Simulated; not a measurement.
# SmS, a composed functional: a self-consistent calculation at fixed positions

Program: an electronic-structure code (development build), plane waves with its own PAW datasets. The cell is a known structure type with other elements put in, at an estimated volume. It was generated, and needn't be a real material.

## Input

Lengths are in Å, energies in eV and positions fractional. Keys for the starting density, mixing and convergence are left out.

```yaml
crystal:
  lattice:
    - [0.0, 2.772701, 2.772701]
    - [2.772701, 0.0, 2.772701]
    - [2.772701, 2.772701, 0.0]
  atoms:
    - { symbol: Sm, position: [0.0, 0.0, 0.0], spin: 5.0 }
    - { symbol: S, position: [0.5, 0.5, 0.5], spin: 0.0 }
kpoints:
  mp_grid: { grid: [6, 6, 6], shift: [0, 0, 0] }
magnetization:
  spin_polarized: true
scf:
  occupations: { method: fermi_dirac }
hamiltonian:
  pseudopotentials: { kind: paw }
  xc: { exchange: pbe, correlation: pbe, exx: { coeff: 0.441 } }
basis:
  ecutwfc: 420
```

## Result

- Free energy: -9153.5408 eV per cell, -4576.7704 eV per atom (its zero depends on the PAW datasets)
- Energy extrapolated to zero smearing: -9153.5406 eV per cell
- Valence electrons: 22
- k-points at the start of the run: 16
- Spin: collinear
- Total spin moment of the cell: about 6.0 μB

Electrons near each atom are the smooth valence density's integral over a sphere (radii in Å: Sm 1.40, S 1.32). The spheres may overlap, only waves up to 11 Å⁻¹ are summed, and the values aren't ionic charges. The spin moments are the program's own, from other spheres that don't overlap.

| Atom | Electrons | Spin moment, μB |
|---|---|---|
| Sm 1 | 13.99 | 5.82 |
| S 2 | 5.62 | -0.06 |

Long-wave Fourier components of the smooth valence density, as its integral over the cell times exp(-iG·r), in electrons:

| h k l | d, Å | Re | Im |
|---|---|---|---|
| 0 0 1 | 3.202 | 6.40 | 0.00 |
| 0 1 0 | 3.202 | 6.40 | 0.00 |
| 1 0 0 | 3.202 | 6.40 | 0.00 |
| 1 1 1 | 3.202 | 6.40 | 0.00 |
| 0 1 1 | 2.773 | 10.6 | 0.00 |
| 1 0 1 | 2.773 | 10.6 | 0.00 |
| 1 1 0 | 2.773 | 10.6 | 0.00 |
| 0 1 -1 | 1.961 | 5.81 | 0.00 |
| 1 0 -1 | 1.961 | 5.78 | 0.00 |
| 1 1 2 | 1.961 | 5.78 | 0.00 |
| 1 2 1 | 1.961 | 5.78 | 0.00 |
| 1 -1 0 | 1.961 | 5.78 | 0.00 |
| 2 1 1 | 1.961 | 5.78 | 0.00 |
| 1 1 -1 | 1.672 | 3.50 | 0.00 |

A later search on this cell and these settings reached a state 51 meV per atom lower, so the state above isn't the ground state. An open f shell has many self-consistent states, and a run often ends in a higher one.
